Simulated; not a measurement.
# Zr8O16, PBE +U: a self-consistent calculation at fixed positions

Program: an electronic-structure code (development build), plane waves with its own PAW datasets. The cell is a crystal's, with a point defect. It was generated, and needn't be a real material.

## Input

Lengths are in Å, energies in eV and positions fractional. Keys for the starting density, mixing and convergence are left out.

```yaml
crystal:
  lattice:
    - [0.0, 5.04513629, 5.04513629]
    - [5.04513629, 0.0, 5.04513629]
    - [5.04513629, 5.04513629, 0.0]
  atoms:
    - { symbol: Zr, position: [0.004239756, 0.004239756, 0.004239756] }
    - { symbol: Zr, position: [0.004239756, 0.004239756, 0.487280733] }
    - { symbol: Zr, position: [0.004239756, 0.487280733, 0.004239756] }
    - { symbol: Zr, position: [0.0, 0.5, 0.5] }
    - { symbol: Zr, position: [0.487280733, 0.004239756, 0.004239756] }
    - { symbol: Zr, position: [0.5, 0.0, 0.5] }
    - { symbol: Zr, position: [0.5, 0.5, 0.0] }
    - { symbol: Zr, position: [0.5, 0.5, 0.5] }
    - { symbol: O, position: [0.125, 0.125, 0.125] }
    - { symbol: O, position: [0.125, 0.125, 0.625] }
    - { symbol: O, position: [0.125, 0.625, 0.125] }
    - { symbol: O, position: [0.125, 0.625, 0.625] }
    - { symbol: O, position: [0.625, 0.125, 0.125] }
    - { symbol: O, position: [0.625, 0.125, 0.625] }
    - { symbol: O, position: [0.625, 0.625, 0.125] }
    - { symbol: O, position: [0.625, 0.625, 0.625] }
    - { symbol: O, position: [0.375, 0.375, 0.375] }
    - { symbol: O, position: [0.375, 0.375, 0.875] }
    - { symbol: O, position: [0.375, 0.875, 0.375] }
    - { symbol: O, position: [0.375, 0.875, 0.875] }
    - { symbol: O, position: [0.875, 0.375, 0.375] }
    - { symbol: O, position: [0.875, 0.375, 0.875] }
    - { symbol: O, position: [0.875, 0.875, 0.375] }
    - { symbol: O, position: [0.875, 0.875, 0.875], spin: 1.0 }
kpoints:
  mp_grid: { grid: [3, 3, 3], shift: [0.0, 0.0, 0.0] }
magnetization:
  spin_polarized: true
scf:
  occupations: { method: fermi_dirac }
hamiltonian:
  pseudopotentials: { kind: paw }
  xc: pbe
  hubbard:
    projectors: all-electron-ortho-atomic
    sites: [{ species: O, l: p, u_eff: 8.8 }]
basis:
  ecutwfc: 420
total_charge: 1
```

## Result

- Free energy: -42546.3832 eV per cell, -1772.7660 eV per atom (its zero depends on the PAW datasets)
- Energy extrapolated to zero smearing: -42546.3832 eV per cell
- Valence electrons: 191
- k-points at the start of the run: 14 (the crystal's symmetry wasn't imposed)
- Spin: collinear
- Total spin moment of the cell: about 1.0 μB

Electrons near each atom are the smooth valence density's integral over a sphere (radii in Å: Zr 1.40, O 0.95). The spheres may overlap, only waves up to 11 Å⁻¹ are summed, and the values aren't ionic charges. The spin moments are the program's own, from other spheres that don't overlap.

| Atom | Electrons | Spin moment, μB |
|---|---|---|
| Zr 1 | 10.04 | 0.00 |
| Zr 2 | 10.04 | 0.00 |
| Zr 3 | 10.04 | 0.00 |
| Zr 4 | 10.01 | 0.00 |
| Zr 5 | 10.04 | 0.00 |
| Zr 6 | 10.01 | 0.00 |
| Zr 7 | 10.01 | 0.00 |
| Zr 8 | 10.01 | 0.00 |
| O 9 | 5.99 | 0.02 |
| O 10 | 5.92 | 0.00 |
| O 11 | 5.92 | 0.00 |
| O 12 | 5.91 | 0.06 |
| O 13 | 5.91 | 0.06 |
| O 14 | 5.92 | 0.00 |
| O 15 | 5.92 | 0.00 |
| O 16 | 5.93 | 0.00 |
| O 17 | 5.93 | 0.01 |
| O 18 | 5.94 | 0.00 |
| O 19 | 5.94 | 0.00 |
| O 20 | 5.94 | 0.00 |
| O 21 | 5.94 | 0.00 |
| O 22 | 5.94 | 0.00 |
| O 23 | 5.94 | 0.00 |
| O 24 | 5.63 | 0.80 |

Long-wave Fourier components of the smooth valence density, as its integral over the cell times exp(-iG·r), in electrons:

| h k l | d, Å | Re | Im |
|---|---|---|---|
| 0 0 1 | 5.826 | -0.19 | -1.60 |
| 0 1 0 | 5.826 | -0.19 | -1.60 |
| 1 0 0 | 5.826 | -0.19 | -1.60 |
| 1 1 1 | 5.826 | 0.19 | -1.60 |
| 0 1 1 | 5.045 | 0.00 | -1.95 |
| 1 0 1 | 5.045 | 0.00 | -2.08 |
| 1 1 0 | 5.045 | 0.00 | -2.08 |
| 0 1 -1 | 3.567 | -0.32 | 0.00 |
| 1 0 -1 | 3.567 | -0.18 | 0.00 |
| 1 1 2 | 3.567 | 0.18 | 0.00 |
| 1 2 1 | 3.567 | 0.18 | 0.00 |
| 1 -1 0 | 3.567 | -0.18 | 0.00 |
| 2 1 1 | 3.567 | 0.32 | 0.00 |
| 0 1 2 | 3.042 | 0.06 | -0.42 |

This state isn't known to be the ground state.
